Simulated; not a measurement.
# Cu2H2, a composed functional: a self-consistent calculation at fixed positions

Program: an electronic-structure code (development build), plane waves with its own PAW datasets. The cell is strained, with displaced atoms. It was generated, and needn't be a real material.

## Input

Lengths are in Å, energies in eV and positions fractional. Keys for the starting density, mixing and convergence are left out.

```yaml
crystal:
  lattice:
    - [1.523098, 2.456852, 0.005184]
    - [-1.475415, 2.429322, 0.053919]
    - [-0.077727, 0.054423, 4.622047]
  atoms:
    - { symbol: Cu, position: [0.330435, 0.336903, 0.00326] }
    - { symbol: Cu, position: [0.6879, 0.653951, 0.514552] }
    - { symbol: H, position: [0.360235, 0.330883, 0.378186] }
    - { symbol: H, position: [0.679881, 0.643179, 0.872373] }
kpoints:
  mp_grid: { grid: [4, 5, 3], shift: [0, 0, 0] }
magnetization:
  spin_polarized: false
scf:
  occupations: { method: fermi_dirac }
hamiltonian:
  pseudopotentials: { kind: paw }
  xc: { exchange: pbe, correlation: pbe, exx: { coeff: 0.233 } }
basis:
  ecutwfc: 420
```

## Result

The hybrid ran on the mesh above. Its free energy and density were then corrected to a 7×7×4 mesh, by adding the change that a PBE run showed between the two meshes.

- Free energy: -13280.1653 eV per cell, -3320.0413 eV per atom (its zero depends on the PAW datasets)
- Valence electrons: 40
- k-points at the start of the run: 31
- Spin: not polarised

Electrons near each atom are the smooth valence density's integral over a sphere (radii in Å: Cu 1.40, H 0.66). The spheres may overlap, only waves up to 11 Å⁻¹ are summed, and the values aren't ionic charges.

| Atom | Electrons |
|---|---|
| Cu 1 | 18.59 |
| Cu 2 | 18.63 |
| H 3 | 0.72 |
| H 4 | 0.73 |

Long-wave Fourier components of the smooth valence density, as the integral over the cell of the density times exp(-iG·r), in electrons:

| h k l | d, Å | Re | Im |
|---|---|---|---|
| 0 0 1 | 4.619 | 0.04 | 1.22 |
| 1 0 0 | 2.577 | -12.3 | 0.76 |
| 0 1 0 | 2.532 | -15.2 | -0.47 |
| 1 1 0 | 2.442 | -14.1 | 0.41 |
| 0 0 2 | 2.310 | 25.1 | -1.78 |
| 1 0 -1 | 2.266 | 0.68 | -21.6 |
| 0 1 1 | 2.260 | -1.26 | -20.9 |
| 1 0 1 | 2.235 | -3.10 | -21.9 |
| 0 1 -1 | 2.183 | 2.23 | -19.3 |
| 1 1 1 | 2.181 | 2.35 | 19.6 |
| 1 1 -1 | 2.138 | -1.22 | 20.4 |
| 0 1 2 | 1.742 | -9.77 | 0.41 |
| 1 0 -2 | 1.734 | -9.99 | -0.21 |
| 1 0 2 | 1.706 | -7.30 | 0.87 |

This state isn't known to be the ground state.
